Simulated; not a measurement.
# Mg4S9Ni2, PBE: a self-consistent calculation at fixed positions

Program: an electronic-structure code (development build), plane waves with its own PAW datasets. The cell is a crystal's, with a point defect. It was generated, and needn't be a real material.

## Input

Lengths are in Å, energies in eV and positions fractional. Keys for the starting density, mixing and convergence are left out.

```yaml
crystal:
  lattice:
    - [3.276589, -0.046508, -0.022718]
    - [1.722008, -6.052075, 0.079743]
    - [0.102068, 0.227386, -14.512311]
  atoms:
    - { symbol: Mg, position: [0.74674, 0.498085, 0.886602] }
    - { symbol: Mg, position: [0.217058, 0.451684, 0.393483] }
    - { symbol: Mg, position: [0.297097, 0.422462, 0.116586] }
    - { symbol: Mg, position: [0.699833, 0.536149, 0.612703] }
    - { symbol: S, position: [0.885257, 0.289941, 0.74406] }
    - { symbol: S, position: [0.165977, 0.65334, 0.227703] }
    - { symbol: S, position: [0.448063, 0.287299, 0.950498] }
    - { symbol: S, position: [0.733723, 0.728734, 0.45668] }
    - { symbol: S, position: [0.62467, 0.727056, 0.05732] }
    - { symbol: S, position: [0.195278, 0.835537, 0.864283] }
    - { symbol: S, position: [0.870375, 0.173851, 0.364795] }
    - { symbol: S, position: [0.909467, 0.154379, 0.139975] }
    - { symbol: S, position: [0.024554, 0.818978, 0.613017] }
    - { symbol: Ni, position: [0.159495, 0.564173, 0.736591] }
    - { symbol: Ni, position: [0.812636, 0.404753, 0.279514] }
kpoints:
  mp_grid: { grid: [6, 3, 2], shift: [0.0, 0.5, 0.5] }
magnetization:
  spin_polarized: false
scf:
  occupations: { method: cold, width: 0.0109 }
  lower_state_search: "off"
hamiltonian:
  pseudopotentials: { kind: paw }
  xc: pbe
basis:
  ecutwfc: 420
```

## Result

- Free energy: -27492.2846 eV per cell, -1832.8190 eV per atom (its zero depends on the PAW datasets)
- Energy extrapolated to zero smearing: -27492.2847 eV per cell
- Valence electrons: 130
- k-points at the start of the run: 18
- Spin: not polarised

Electrons near each atom are the smooth valence density's integral over a sphere (radii in Å: Mg 1.40, S 1.32, Ni 1.38). The spheres may overlap, only waves up to 11 Å⁻¹ are summed, and the values aren't ionic charges.

| Atom | Electrons |
|---|---|
| Mg 1 | 9.65 |
| Mg 2 | 9.76 |
| Mg 3 | 9.77 |
| Mg 4 | 9.40 |
| S 5 | 5.33 |
| S 6 | 5.35 |
| S 7 | 5.31 |
| S 8 | 5.24 |
| S 9 | 5.00 |
| S 10 | 5.04 |
| S 11 | 5.67 |
| S 12 | 5.18 |
| S 13 | 5.24 |
| Ni 14 | 17.80 |
| Ni 15 | 18.33 |

Long-wave Fourier components of the smooth valence density, as its integral over the cell times exp(-iG·r), in electrons:

| h k l | d, Å | Re | Im |
|---|---|---|---|
| 0 0 1 | 14.506 | 0.11 | -2.08 |
| 0 0 2 | 7.253 | -26.0 | 3.76 |
| 0 1 0 | 6.025 | -59.6 | -3.26 |
| 0 1 -1 | 5.626 | 23.7 | -4.10 |
| 0 1 1 | 5.504 | -17.1 | -7.29 |
| 0 0 3 | 4.835 | 9.92 | -4.49 |
| 0 1 -2 | 4.707 | 13.3 | 9.69 |
| 0 1 2 | 4.565 | 31.2 | 4.10 |
| 0 1 -3 | 3.830 | -10.7 | -8.07 |
| 0 1 3 | 3.715 | -8.60 | -4.36 |
| 0 0 4 | 3.627 | -8.14 | 0.61 |
| 1 1 0 | 3.184 | 3.92 | -1.05 |
| 0 1 -4 | 3.151 | 0.57 | 3.49 |
| 1 0 0 | 3.138 | 16.2 | 4.99 |

This state isn't known to be the ground state.
